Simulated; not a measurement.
# Mg6Pt2, PBE0: a self-consistent calculation at fixed positions

Program: an electronic-structure code (development build), plane waves with its own PAW datasets. The cell is strained, with displaced atoms. It was generated, and needn't be a real material.

## Input

Lengths are in Å, energies in eV and positions fractional. Keys for the starting density, mixing and convergence are left out.

```yaml
crystal:
  lattice:
    - [4.562412, -0.033128, 0.002342]
    - [-2.309895, 3.996668, 0.014032]
    - [0.004259, 0.031919, 8.366933]
  atoms:
    - { symbol: Mg, position: [0.016858, 0.008874, 0.261584] }
    - { symbol: Mg, position: [0.988262, 0.997592, 0.740583] }
    - { symbol: Pt, position: [0.331239, 0.666385, 0.244624] }
    - { symbol: Pt, position: [0.661367, 0.323915, 0.757565] }
    - { symbol: Mg, position: [0.330304, 0.672318, 0.573753] }
    - { symbol: Mg, position: [0.667054, 0.337267, 0.085924] }
    - { symbol: Mg, position: [0.339414, 0.69091, 0.915347] }
    - { symbol: Mg, position: [0.648164, 0.318529, 0.419895] }
kpoints:
  mp_grid: { grid: [3, 3, 1], shift: [0, 0, 0] }
magnetization:
  spin_polarized: false
scf:
  occupations: { method: gaussian, width: 0.0192 }
hamiltonian:
  pseudopotentials: { kind: paw }
  xc: pbe0
basis:
  ecutwfc: 420
```

## Result

The hybrid ran on the mesh above. Its free energy and density were then corrected to a 5×5×2 mesh, by adding the change that a PBE run showed between the two meshes.

- Free energy: -36595.1091 eV per cell, -4574.3886 eV per atom (its zero depends on the PAW datasets)
- Valence electrons: 96
- k-points at the start of the run: 5
- Spin: not polarised

Electrons near each atom are the smooth valence density's integral over a sphere (radii in Å: Mg 1.40, Pt 1.40). The spheres may overlap, only waves up to 11 Å⁻¹ are summed, and the values aren't ionic charges.

| Atom | Electrons |
|---|---|
| Mg 1 | 9.16 |
| Mg 2 | 9.15 |
| Pt 3 | 17.08 |
| Pt 4 | 17.07 |
| Mg 5 | 9.00 |
| Mg 6 | 9.02 |
| Mg 7 | 9.01 |
| Mg 8 | 9.02 |

Long-wave Fourier components of the smooth valence density, as its integral over the cell times exp(-iG·r), in electrons:

| h k l | d, Å | Re | Im |
|---|---|---|---|
| 0 0 1 | 8.367 | -0.34 | -0.40 |
| 0 0 2 | 4.183 | -26.8 | 0.91 |
| 1 -1 0 | 3.983 | -14.8 | -0.74 |
| 0 1 0 | 3.980 | -11.0 | -0.30 |
| 1 0 0 | 3.933 | -14.6 | -0.99 |
| 0 1 1 | 3.605 | 7.07 | 1.73 |
| 1 -1 -1 | 3.600 | -9.79 | 0.23 |
| 1 -1 1 | 3.592 | 6.42 | -1.13 |
| 0 1 -1 | 3.583 | -9.60 | -0.85 |
| 1 0 1 | 3.566 | -11.4 | 0.86 |
| 1 0 -1 | 3.553 | 9.37 | 0.92 |
| 0 1 2 | 2.894 | -9.48 | 2.47 |
| 1 -1 -2 | 2.889 | -11.8 | 0.35 |
| 1 -1 2 | 2.881 | -9.65 | -0.51 |

This state isn't known to be the ground state.
